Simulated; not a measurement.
# SeAg, PBE0: a self-consistent calculation at fixed positions

Program: an electronic-structure code (development build), plane waves with its own PAW datasets. The system is an isolated atom, molecule or cluster in a periodic box.

## Input

Lengths are in Å, energies in eV and positions fractional. Keys for the starting density, mixing and convergence are left out.

```yaml
crystal:
  lattice:
    - [10.044072, 0.0, 0.0]
    - [0.0, 9.829059, 0.0]
    - [0.0, 0.0, 9.86069]
  atoms:
    - { symbol: Se, position: [0.41988828, 0.394017072, 0.428050225], spin: 2.0 }
    - { symbol: Ag, position: [0.58011172, 0.605982928, 0.571949775], spin: 1.0 }
kpoints:
  mp_grid: { grid: [1, 1, 1], shift: [0, 0, 0] }
magnetization:
  spin_polarized: true
scf:
  occupations: { method: gaussian, width: 0.0181 }
hamiltonian:
  pseudopotentials: { kind: paw }
  xc: pbe0
basis:
  ecutwfc: 420
```

## Result

- Free energy: -13060.2703 eV per cell, -6530.1352 eV per atom (its zero depends on the PAW datasets)
- Valence electrons: 35
- k-points at the start of the run: 1
- Spin: collinear
- Total spin moment of the cell: about 1.0 μB

Electrons near each atom are the smooth valence density's integral over a sphere (radii in Å: Se 1.40, Ag 1.40). The spheres may overlap, only waves up to 11 Å⁻¹ are summed, and the values aren't ionic charges. The spin moments are the program's own, from other spheres that don't overlap.

| Atom | Electrons | Spin moment, μB |
|---|---|---|
| Se 1 | 14.59 | 0.78 |
| Ag 2 | 17.74 | -0.05 |

Long-wave Fourier components of the smooth valence density, as its integral over the cell times exp(-iG·r), in electrons:

| h k l | d, Å | Re | Im |
|---|---|---|---|
| 1 0 0 | 10.044 | -29.4 | 1.11 |
| 0 0 1 | 9.861 | -30.2 | 0.99 |
| 0 1 0 | 9.829 | -26.4 | 1.44 |
| 1 0 1 | 7.037 | 18.7 | -1.95 |
| 1 0 -1 | 7.037 | 32.2 | -0.11 |
| 1 1 0 | 7.025 | 12.8 | -2.13 |
| 1 -1 0 | 7.025 | 31.7 | 0.39 |
| 0 1 1 | 6.961 | 14.2 | -2.08 |
| 0 1 -1 | 6.961 | 31.3 | -0.50 |
| 1 1 1 | 5.721 | 1.33 | 2.35 |
| 1 1 -1 | 5.721 | -23.4 | 1.49 |
| 1 -1 1 | 5.721 | -29.5 | 0.71 |
| 1 -1 -1 | 5.721 | -25.3 | -1.31 |
| 2 0 0 | 5.022 | 16.1 | -1.96 |

This state isn't known to be the ground state.
